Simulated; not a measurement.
# Si4Co4Tb2, PBE: a self-consistent calculation at fixed positions

Program: an electronic-structure code (development build), plane waves with its own PAW datasets. The cell matches entry 1521866 of the Crystallography Open Database, at 0.967 times its volume per atom.

## Input

Lengths are in Å, energies in eV and positions fractional. Keys for the starting density, mixing and convergence are left out.

```yaml
crystal:
  lattice:
    - [-1.92600469, 1.92600469, 4.82786493]
    - [1.92600469, -1.92600469, 4.82786493]
    - [3.85200937, 3.85200937, -9.65572986]
  atoms:
    - { symbol: Si, position: [0.38, 0.38, 0.0] }
    - { symbol: Si, position: [0.38, 0.38, 0.5] }
    - { symbol: Si, position: [0.62, 0.62, 0.0] }
    - { symbol: Si, position: [0.62, 0.62, 0.5] }
    - { symbol: Co, position: [0.75, 0.25, 0.25], spin: 3.0 }
    - { symbol: Co, position: [0.75, 0.25, 0.75], spin: 3.0 }
    - { symbol: Co, position: [0.25, 0.75, 0.25], spin: 3.0 }
    - { symbol: Co, position: [0.25, 0.75, 0.75], spin: 3.0 }
    - { symbol: Tb, position: [0.0, 0.0, 0.0], spin: 6.0 }
    - { symbol: Tb, position: [0.0, 0.0, 0.5], spin: 6.0 }
kpoints:
  mp_grid: { grid: [5, 5, 4], shift: [0.0, 0.0, 0.0] }
magnetization:
  spin_polarized: true
scf:
  occupations: { method: tetrahedron }
hamiltonian:
  pseudopotentials: { kind: paw }
  xc: pbe
basis:
  ecutwfc: 420
```

## Result

- Free energy: -42943.1021 eV per cell, -4294.3102 eV per atom (its zero depends on the PAW datasets)
- Valence electrons: 122
- k-points at the start of the run: 51 (the crystal's symmetry wasn't imposed)
- Spin: collinear
- Total spin moment of the cell: about 12.4 μB

Electrons near each atom are the smooth valence density's integral over a sphere (radii in Å: Si 1.40, Co 1.39, Tb 1.40). The spheres may overlap, only waves up to 11 Å⁻¹ are summed, and the values aren't ionic charges. The spin moments are the program's own, from other spheres that don't overlap.

| Atom | Electrons | Spin moment, μB |
|---|---|---|
| Si 1 | 3.92 | -0.01 |
| Si 2 | 3.92 | -0.01 |
| Si 3 | 3.92 | -0.01 |
| Si 4 | 3.92 | -0.01 |
| Co 5 | 17.13 | 0.11 |
| Co 6 | 17.13 | 0.12 |
| Co 7 | 17.13 | 0.12 |
| Co 8 | 17.13 | 0.11 |
| Tb 9 | 16.91 | 5.96 |
| Tb 10 | 16.91 | 5.96 |

Long-wave Fourier components of the smooth valence density, as its integral over the cell times exp(-iG·r), in electrons:

| h k l | d, Å | Re | Im |
|---|---|---|---|
| 1 1 -2 | 4.828 | -29.1 | 0.00 |
| 1 0 0 | 3.578 | 21.2 | 0.00 |
| 1 0 -2 | 3.578 | 21.2 | 0.00 |
| 0 1 0 | 3.578 | 21.2 | 0.00 |
| 0 1 -2 | 3.578 | 21.2 | 0.00 |
| 1 -1 0 | 2.724 | -23.5 | 0.00 |
| 0 0 2 | 2.724 | -23.5 | 0.00 |
| 2 1 -4 | 2.470 | 20.7 | 0.00 |
| 2 1 -2 | 2.470 | 20.7 | 0.00 |
| 1 2 -2 | 2.470 | 20.7 | 0.00 |
| 1 2 -4 | 2.470 | 20.7 | 0.00 |
| 2 2 -4 | 2.414 | 61.0 | 0.00 |
| 2 0 -2 | 2.372 | 62.3 | 0.00 |
| 0 2 -2 | 2.372 | 62.3 | 0.00 |

This state isn't known to be the ground state. An open f shell has many self-consistent states, and a run often ends in a higher one.
